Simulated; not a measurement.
# Sc3Ag3In3, LDA: a self-consistent calculation at fixed positions

Program: an electronic-structure code (development build), plane waves with its own PAW datasets. The cell is a known structure type with other elements put in, at an estimated volume, with no exact symmetry. It was generated, and needn't be a real material.

## Input

Lengths are in Å, energies in eV and positions fractional. Keys for the starting density, mixing and convergence are left out.

```yaml
crystal:
  lattice:
    - [3.46606937, 6.11165184, 0.0695026]
    - [-3.5567563, 6.16400996, -0.08171574]
    - [0.092648, -0.00432058, 4.36427441]
  atoms:
    - { symbol: Sc, position: [0.536844, 0.44256, 0.479393] }
    - { symbol: Sc, position: [0.425495, 0.990666, 0.48027] }
    - { symbol: Sc, position: [0.991964, 0.592576, 0.461577] }
    - { symbol: Ag, position: [0.283519, 0.746238, 0.98832] }
    - { symbol: Ag, position: [0.743895, 0.01429, 0.044184] }
    - { symbol: Ag, position: [0.999914, 0.244606, 0.965164] }
    - { symbol: In, position: [0.648857, 0.691664, 0.970486] }
    - { symbol: In, position: [0.311154, 0.361628, 0.968215] }
    - { symbol: In, position: [0.982038, 0.947935, 0.528479] }
kpoints:
  mp_grid: { grid: [3, 3, 4], shift: [0.0, 0.5, 0.0] }
magnetization:
  spin_polarized: false
scf:
  occupations: { method: fermi_dirac }
  lower_state_search: "off"
hamiltonian:
  pseudopotentials: { kind: paw }
  xc: lda
basis:
  ecutwfc: 420
```

## Result

- Free energy: -45014.6225 eV per cell, -5001.6247 eV per atom (its zero depends on the PAW datasets)
- Energy extrapolated to zero smearing: -45014.5122 eV per cell
- Valence electrons: 129
- k-points at the start of the run: 19
- Spin: not polarised

Electrons near each atom are the smooth valence density's integral over a sphere (radii in Å: Sc 1.40, Ag 1.40, In 1.40). The spheres may overlap, only waves up to 11 Å⁻¹ are summed, and the values aren't ionic charges.

| Atom | Electrons |
|---|---|
| Sc 1 | 9.44 |
| Sc 2 | 9.42 |
| Sc 3 | 9.59 |
| Ag 4 | 18.34 |
| Ag 5 | 18.24 |
| Ag 6 | 18.07 |
| In 7 | 11.85 |
| In 8 | 11.76 |
| In 9 | 11.75 |

Long-wave Fourier components of the smooth valence density, as its integral over the cell times exp(-iG·r), in electrons:

| h k l | d, Å | Re | Im |
|---|---|---|---|
| 1 1 0 | 6.137 | 10.2 | 3.32 |
| 0 1 0 | 6.131 | 9.27 | 6.36 |
| 1 0 0 | 6.054 | 5.03 | -1.33 |
| 0 0 1 | 4.361 | 31.0 | 1.74 |
| 0 1 -1 | 3.620 | 0.69 | -1.45 |
| 1 0 1 | 3.601 | 4.76 | 1.98 |
| 1 1 -1 | 3.558 | -3.01 | -9.05 |
| 1 2 0 | 3.558 | 4.36 | 15.5 |
| 1 1 1 | 3.553 | 10.7 | -5.05 |
| 2 1 0 | 3.512 | -3.89 | -10.8 |
| 1 -1 0 | 3.509 | 3.68 | 23.3 |
| 0 1 1 | 3.492 | 4.07 | -6.50 |
| 1 0 -1 | 3.479 | -4.96 | -3.80 |
| 2 2 0 | 3.069 | -3.98 | 3.95 |

This state isn't known to be the ground state.
